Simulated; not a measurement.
# N4Se4Lu2C4, r2SCAN: a self-consistent calculation at fixed positions

Program: an electronic-structure code (development build), plane waves with its own PAW datasets. The cell is a known structure type with other elements put in, at an estimated volume. It was generated, and needn't be a real material.

## Input

Lengths are in Å, energies in eV and positions fractional. Keys for the starting density, mixing and convergence are left out.

```yaml
crystal:
  lattice:
    - [5.015855, 3.373932, 0.0]
    - [5.015855, -3.373932, 0.0]
    - [0.187829, 0.0, -8.340845]
  atoms:
    - { symbol: "N", position: [0.7204, 0.1626, 0.4471] }
    - { symbol: "N", position: [0.8374, 0.2796, 0.0529] }
    - { symbol: "N", position: [0.2796, 0.8374, 0.5529] }
    - { symbol: "N", position: [0.1626, 0.7204, 0.9471] }
    - { symbol: Se, position: [0.2433, 0.3501, 0.3261] }
    - { symbol: Se, position: [0.6499, 0.7567, 0.1739] }
    - { symbol: Se, position: [0.7567, 0.6499, 0.6739] }
    - { symbol: Se, position: [0.3501, 0.2433, 0.8261] }
    - { symbol: Lu, position: [0.098, 0.902, 0.25] }
    - { symbol: Lu, position: [0.902, 0.098, 0.75] }
    - { symbol: C, position: [0.5198, 0.2412, 0.3972] }
    - { symbol: C, position: [0.7588, 0.4802, 0.1028] }
    - { symbol: C, position: [0.4802, 0.7588, 0.6028] }
    - { symbol: C, position: [0.2412, 0.5198, 0.8972] }
kpoints:
  mp_grid: { grid: [3, 3, 2], shift: [0.0, 0.0, 0.5] }
magnetization:
  spin_polarized: false
scf:
  occupations: { method: fermi_dirac, width: 0.0923 }
  lower_state_search: "off"
hamiltonian:
  pseudopotentials: { kind: paw }
  xc: r2scan
basis:
  ecutwfc: 500
```

## Result

- Free energy: -53944.7250 eV per cell, -3853.1946 eV per atom (its zero depends on the PAW datasets)
- Energy extrapolated to zero smearing: -53944.6223 eV per cell
- Valence electrons: 150
- k-points at the start of the run: 6
- Spin: not polarised

Electrons near each atom are the smooth valence density's integral over a sphere (radii in Å: N 1.02, Se 1.40, Lu 1.40, C 1.06). The spheres may overlap, only waves up to 11 Å⁻¹ are summed, and the values aren't ionic charges.

| Atom | Electrons |
|---|---|
| N 1 | 5.26 |
| N 2 | 5.26 |
| N 3 | 5.26 |
| N 4 | 5.26 |
| Se 5 | 15.53 |
| Se 6 | 15.53 |
| Se 7 | 15.53 |
| Se 8 | 15.53 |
| Lu 9 | 22.54 |
| Lu 10 | 22.54 |
| C 11 | 4.82 |
| C 12 | 4.82 |
| C 13 | 4.82 |
| C 14 | 4.82 |

Long-wave Fourier components of the smooth valence density, as its integral over the cell times exp(-iG·r), in electrons:

| h k l | d, Å | Re | Im |
|---|---|---|---|
| 0 1 0 | 5.599 | 16.8 | 0.00 |
| 1 0 0 | 5.599 | 16.8 | 0.00 |
| 1 1 0 | 5.015 | 10.4 | 0.00 |
| 0 1 1 | 4.676 | 16.1 | 0.00 |
| 1 0 1 | 4.676 | -16.1 | 0.00 |
| 0 1 -1 | 4.622 | -22.0 | 0.00 |
| 1 0 -1 | 4.622 | 22.0 | 0.00 |
| 0 0 2 | 4.170 | -52.9 | 0.00 |
| 1 -1 0 | 3.374 | 33.2 | 0.00 |
| 0 1 2 | 3.365 | 16.3 | 0.00 |
| 1 0 2 | 3.365 | 16.3 | 0.00 |
| 0 1 -2 | 3.325 | -58.9 | 0.00 |
| 1 0 -2 | 3.325 | -58.9 | 0.00 |
| 1 1 2 | 3.243 | -41.0 | 0.00 |

This state isn't known to be the ground state.
